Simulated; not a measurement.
# F6Rb3Y, r2SCAN: a self-consistent calculation at fixed positions

Program: an electronic-structure code (development build), plane waves with its own PAW datasets. The cell is disordered. It was generated, and needn't be a real material.

## Input

Lengths are in Å, energies in eV and positions fractional. Keys for the starting density, mixing and convergence are left out.

```yaml
crystal:
  lattice:
    - [6.756006, 0.768027, -1.054816]
    - [0.86072, 5.353667, -1.263265]
    - [0.489378, 0.470413, 5.615955]
  atoms:
    - { symbol: F, position: [0.482142, 0.285713, 0.56725] }
    - { symbol: F, position: [0.72525, 0.754272, 0.748951] }
    - { symbol: Rb, position: [0.852836, 0.436422, 0.359246] }
    - { symbol: Rb, position: [0.209441, 0.795366, 0.279921] }
    - { symbol: Rb, position: [0.185644, 0.247352, 0.849225] }
    - { symbol: F, position: [0.625262, 0.574346, 0.906956] }
    - { symbol: F, position: [0.491841, 0.592464, 0.645538] }
    - { symbol: F, position: [0.258995, 0.334495, 0.411669] }
    - { symbol: F, position: [0.495758, 0.892052, 0.626849] }
    - { symbol: "Y", position: [0.622614, 0.990542, 0.144945] }
kpoints:
  mp_grid: { grid: [3, 4, 3], shift: [0.5, 0.0, 0.0] }
magnetization:
  spin_polarized: false
scf:
  occupations: { method: fermi_dirac }
  lower_state_search: "off"
hamiltonian:
  pseudopotentials: { kind: paw }
  xc: r2scan
basis:
  ecutwfc: 500
```

## Result

- Free energy: -18541.0492 eV per cell, -1854.1049 eV per atom (its zero depends on the PAW datasets)
- Energy extrapolated to zero smearing: -18540.9901 eV per cell
- Valence electrons: 80
- k-points at the start of the run: 19
- Spin: not polarised

Electrons near each atom are the smooth valence density's integral over a sphere (radii in Å: F 0.96, Rb 1.40, Y 1.40). The spheres may overlap, only waves up to 11 Å⁻¹ are summed, and the values aren't ionic charges.

| Atom | Electrons |
|---|---|
| F 1 | 6.69 |
| F 2 | 6.78 |
| Rb 3 | 7.51 |
| Rb 4 | 7.49 |
| Rb 5 | 7.49 |
| F 6 | 6.73 |
| F 7 | 6.67 |
| F 8 | 6.76 |
| F 9 | 6.70 |
| Y 10 | 8.64 |

Long-wave Fourier components of the smooth valence density, as its integral over the cell times exp(-iG·r), in electrons:

| h k l | d, Å | Re | Im |
|---|---|---|---|
| 1 0 0 | 6.576 | -23.5 | 1.75 |
| 0 0 1 | 5.606 | -11.4 | 6.33 |
| 0 1 0 | 5.283 | -6.92 | 2.80 |
| 1 1 0 | 4.862 | -15.4 | -8.19 |
| 1 0 -1 | 4.309 | 11.3 | 21.7 |
| 1 0 1 | 4.224 | 1.00 | -5.48 |
| 0 1 -1 | 4.099 | 11.3 | 10.3 |
| 1 1 -1 | 3.926 | -10.2 | 1.67 |
| 1 -1 0 | 3.637 | 10.7 | 4.73 |
| 0 1 1 | 3.633 | 0.34 | 0.07 |
| 1 1 1 | 3.464 | 8.64 | -9.40 |
| 2 0 0 | 3.288 | -2.95 | -11.2 |
| 2 1 0 | 3.244 | 7.53 | -5.30 |
| 1 -1 1 | 3.156 | -1.16 | 21.7 |

This state isn't known to be the ground state.
